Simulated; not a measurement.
# TaF8P2Cs, r2SCAN: a self-consistent calculation at fixed positions

Program: an electronic-structure code (development build), plane waves with its own PAW datasets. The cell is a known structure type with other elements put in, then strained and with its atoms displaced. It was generated, and needn't be a real material.

## Input

Lengths are in Å, energies in eV and positions fractional. Keys for the starting density, mixing and convergence are left out.

```yaml
crystal:
  lattice:
    - [4.524609, 2.722581, -0.045868]
    - [4.523041, -2.719978, -0.013151]
    - [0.575714, 0.05536, -9.199728]
  atoms:
    - { symbol: Ta, position: [0.003405, 0.99313, 0.49855] }
    - { symbol: F, position: [0.774104, 0.804387, 0.588578] }
    - { symbol: F, position: [0.240394, 0.179253, 0.421813] }
    - { symbol: F, position: [0.677292, 0.674556, 0.849621] }
    - { symbol: F, position: [0.319085, 0.32479, 0.143677] }
    - { symbol: F, position: [0.309896, 0.796186, 0.657245] }
    - { symbol: F, position: [0.19775, 0.719968, 0.362744] }
    - { symbol: F, position: [0.694688, 0.195711, 0.337139] }
    - { symbol: F, position: [0.801233, 0.321062, 0.654239] }
    - { symbol: P, position: [0.643894, 0.657004, 0.696577] }
    - { symbol: P, position: [0.334666, 0.370604, 0.310857] }
    - { symbol: Cs, position: [0.016701, 0.994631, 0.993929] }
kpoints:
  mp_grid: { grid: [4, 4, 2], shift: [0.5, 0.0, 0.5] }
magnetization:
  spin_polarized: false
scf:
  occupations: { method: gaussian, width: 0.0595 }
  lower_state_search: "off"
hamiltonian:
  pseudopotentials: { kind: paw }
  xc: r2scan
basis:
  ecutwfc: 500
```

## Result

- Free energy: -23612.5147 eV per cell, -1967.7096 eV per atom (its zero depends on the PAW datasets)
- Energy extrapolated to zero smearing: -23612.5039 eV per cell
- Valence electrons: 88
- k-points at the start of the run: 16
- Spin: not polarised

Electrons near each atom are the smooth valence density's integral over a sphere (radii in Å: Ta 1.40, F 0.96, P 1.39, Cs 1.40). The spheres may overlap, only waves up to 11 Å⁻¹ are summed, and the values aren't ionic charges.

| Atom | Electrons |
|---|---|
| Ta 1 | 12.05 |
| F 2 | 6.95 |
| F 3 | 6.92 |
| F 4 | 6.95 |
| F 5 | 6.84 |
| F 6 | 6.88 |
| F 7 | 6.95 |
| F 8 | 6.83 |
| F 9 | 6.88 |
| P 10 | 10.04 |
| P 11 | 7.91 |
| Cs 12 | 6.68 |

Long-wave Fourier components of the smooth valence density, as its integral over the cell times exp(-iG·r), in electrons:

| h k l | d, Å | Re | Im |
|---|---|---|---|
| 0 0 1 | 9.195 | -26.3 | 1.04 |
| 0 1 0 | 4.661 | 10.1 | 1.65 |
| 1 0 0 | 4.660 | 7.02 | -1.15 |
| 0 0 2 | 4.598 | 4.39 | 0.46 |
| 1 1 0 | 4.513 | 13.9 | -1.33 |
| 1 0 1 | 4.236 | -25.8 | 0.34 |
| 0 1 1 | 4.201 | -29.0 | -2.72 |
| 1 1 1 | 4.167 | 12.0 | -0.59 |
| 0 1 -1 | 4.116 | 8.75 | -0.23 |
| 1 0 -1 | 4.082 | 10.7 | 0.65 |
| 1 1 -1 | 3.945 | -30.8 | 0.82 |
| 1 0 2 | 3.351 | 18.1 | -2.73 |
| 1 1 2 | 3.338 | 0.97 | 2.61 |
| 0 1 2 | 3.316 | 16.8 | 2.46 |

This state isn't known to be the ground state.
